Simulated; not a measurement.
# Mg2V4O8, PBE: a self-consistent calculation at fixed positions

Program: an electronic-structure code (development build), plane waves with its own PAW datasets. The cell is a slab in vacuum. It was generated, and needn't be a real material.

## Input

Lengths are in Å, energies in eV and positions fractional. Keys for the starting density, mixing and convergence are left out.

```yaml
crystal:
  lattice:
    - [5.987538, 0.0, 0.0]
    - [-3.158312, 9.958959, 0.0]
    - [0.0, 0.0, 19.01008008]
  atoms:
    - { symbol: Mg, position: [0.867591, 0.23089, 0.49741067] }
    - { symbol: Mg, position: [0.047501, 0.583824, 0.52750766] }
    - { symbol: V, position: [0.597711, 0.679268, 0.44713121], spin: 2.0 }
    - { symbol: V, position: [0.950842, 0.908167, 0.51358008], spin: 2.0 }
    - { symbol: V, position: [0.449739, 0.902402, 0.51183435], spin: -2.0 }
    - { symbol: V, position: [0.430473, 0.404905, 0.51173978], spin: -2.0 }
    - { symbol: O, position: [0.138357, 0.777146, 0.54448163] }
    - { symbol: O, position: [0.174595, 0.279778, 0.54825454] }
    - { symbol: O, position: [0.291354, 0.547721, 0.47494658] }
    - { symbol: O, position: [0.632788, 0.783277, 0.53728255] }
    - { symbol: O, position: [0.767275, 0.550494, 0.47693023] }
    - { symbol: O, position: [0.765837, 0.029072, 0.4807887] }
    - { symbol: O, position: [0.266917, 0.030242, 0.48897622] }
    - { symbol: O, position: [0.612936, 0.275042, 0.5528688] }
kpoints:
  mp_grid: { grid: [3, 2, 1], shift: [0.0, 0.5, 0.0] }
magnetization:
  spin_polarized: true
scf:
  occupations: { method: cold, width: 0.0524 }
hamiltonian:
  pseudopotentials: { kind: paw }
  xc: pbe
efield:
  axis: 3
  dipole_correction: true
basis:
  ecutwfc: 420
```

## Result

- Free energy: -20037.3954 eV per cell, -1431.2425 eV per atom (its zero depends on the PAW datasets)
- Energy extrapolated to zero smearing: -20037.3944 eV per cell
- Valence electrons: 120
- k-points at the start of the run: 3
- Spin: collinear
- Total spin moment of the cell: about -8.0 μB

Electrons near each atom are the smooth valence density's integral over a sphere (radii in Å: Mg 1.40, V 1.40, O 0.95). The spheres may overlap, only waves up to 11 Å⁻¹ are summed, and the values aren't ionic charges. The spin moments are the program's own, from other spheres that don't overlap.

| Atom | Electrons | Spin moment, μB |
|---|---|---|
| Mg 1 | 9.23 | 0.00 |
| Mg 2 | 9.71 | 0.00 |
| V 3 | 12.22 | -1.79 |
| V 4 | 12.27 | -1.48 |
| V 5 | 12.35 | -1.42 |
| V 6 | 12.28 | -1.02 |
| O 7 | 5.64 | 0.08 |
| O 8 | 5.57 | 0.10 |
| O 9 | 5.67 | 0.04 |
| O 10 | 5.67 | 0.06 |
| O 11 | 5.65 | 0.03 |
| O 12 | 5.63 | 0.07 |
| O 13 | 5.52 | 0.20 |
| O 14 | 5.47 | 0.13 |

Long-wave Fourier components of the smooth valence density, as its integral over the cell times exp(-iG·r), in electrons:

| h k l | d, Å | Re | Im |
|---|---|---|---|
| 0 0 1 | 19.010 | -117 | 4.27 |
| 0 1 0 | 9.959 | -1.44 | 14.5 |
| 0 0 2 | 9.505 | 107 | -8.16 |
| 0 1 1 | 8.822 | 4.17 | -12.2 |
| 0 1 -1 | 8.822 | -2.17 | -15.5 |
| 0 1 2 | 6.876 | -5.34 | 8.88 |
| 0 1 -2 | 6.876 | 5.79 | 15.0 |
| 0 0 3 | 6.337 | -92.1 | 11.3 |
| 1 -1 0 | 5.760 | 8.69 | 7.31 |
| 1 0 0 | 5.707 | -7.80 | 4.12 |
| 1 -1 1 | 5.512 | -4.75 | -10.6 |
| 1 -1 -1 | 5.512 | -11.5 | -3.64 |
| 1 0 1 | 5.466 | 10.8 | -0.74 |
| 1 0 -1 | 5.466 | 3.60 | -6.98 |

This state isn't known to be the ground state.
